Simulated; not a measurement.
# Li2S2O6F2, r2SCAN: a self-consistent calculation at fixed positions

Program: an electronic-structure code (development build), plane waves with its own PAW datasets. The cell matches entry 2106468 of the Crystallography Open Database, at 1.047 times its volume per atom.

## Input

Lengths are in Å, energies in eV and positions fractional. Keys for the starting density, mixing and convergence are left out.

```yaml
crystal:
  lattice:
    - [4.33621999, 3.86908622, 0.0]
    - [4.33621999, -3.86908622, 0.0]
    - [0.0, 0.0, -5.0572308]
  atoms:
    - { symbol: Li, position: [0.1947, 0.8053, 0.0] }
    - { symbol: Li, position: [0.8053, 0.1947, 0.0] }
    - { symbol: S, position: [0.2913, 0.2913, 0.7285] }
    - { symbol: S, position: [0.7087, 0.7087, 0.2715] }
    - { symbol: O, position: [0.5323, 0.2129, 0.7792] }
    - { symbol: O, position: [0.7871, 0.4677, 0.2208] }
    - { symbol: O, position: [0.4677, 0.7871, 0.2208] }
    - { symbol: O, position: [0.2129, 0.5323, 0.7792] }
    - { symbol: F, position: [0.2744, 0.2744, 0.4173] }
    - { symbol: F, position: [0.7256, 0.7256, 0.5827] }
    - { symbol: O, position: [0.131, 0.131, 0.8278] }
    - { symbol: O, position: [0.869, 0.869, 0.1722] }
kpoints:
  mp_grid: { grid: [3, 3, 4], shift: [0.5, 0.5, 0.0] }
magnetization:
  spin_polarized: false
scf:
  occupations: { method: methfessel_paxton, width: 0.1968 }
  lower_state_search: "off"
hamiltonian:
  pseudopotentials: { kind: paw }
  xc: r2scan
basis:
  ecutwfc: 500
```

## Result

- Free energy: -7254.4749 eV per cell, -604.5396 eV per atom (its zero depends on the PAW datasets)
- Energy extrapolated to zero smearing: -7254.4749 eV per cell
- Valence electrons: 68
- k-points at the start of the run: 14
- Spin: not polarised

Electrons near each atom are the smooth valence density's integral over a sphere (radii in Å: Li 1.40, S 1.32, O 0.95, F 0.96). The spheres may overlap, only waves up to 11 Å⁻¹ are summed, and the values aren't ionic charges.

| Atom | Electrons |
|---|---|
| Li 1 | 3.22 |
| Li 2 | 3.22 |
| S 3 | 10.00 |
| S 4 | 10.00 |
| O 5 | 5.99 |
| O 6 | 5.99 |
| O 7 | 5.99 |
| O 8 | 5.99 |
| F 9 | 6.83 |
| F 10 | 6.83 |
| O 11 | 5.96 |
| O 12 | 5.96 |

Long-wave Fourier components of the smooth valence density, as its integral over the cell times exp(-iG·r), in electrons:

| h k l | d, Å | Re | Im |
|---|---|---|---|
| 0 1 0 | 5.774 | -3.39 | 0.00 |
| 1 0 0 | 5.774 | -3.39 | 0.00 |
| 0 0 1 | 5.057 | 1.59 | 0.00 |
| 1 1 0 | 4.336 | -15.0 | 0.00 |
| 1 -1 0 | 3.869 | 16.6 | 0.00 |
| 0 1 1 | 3.804 | 19.3 | 0.00 |
| 0 1 -1 | 3.804 | -9.28 | 0.00 |
| 1 0 1 | 3.804 | 19.3 | 0.00 |
| 1 0 -1 | 3.804 | -9.28 | 0.00 |
| 1 1 1 | 3.292 | 2.10 | 0.00 |
| 1 1 -1 | 3.292 | 24.3 | 0.00 |
| 1 -1 1 | 3.073 | -10.0 | 0.00 |
| 1 -1 -1 | 3.073 | -10.0 | 0.00 |
| 0 2 0 | 2.887 | -16.7 | 0.00 |

This state isn't known to be the ground state.
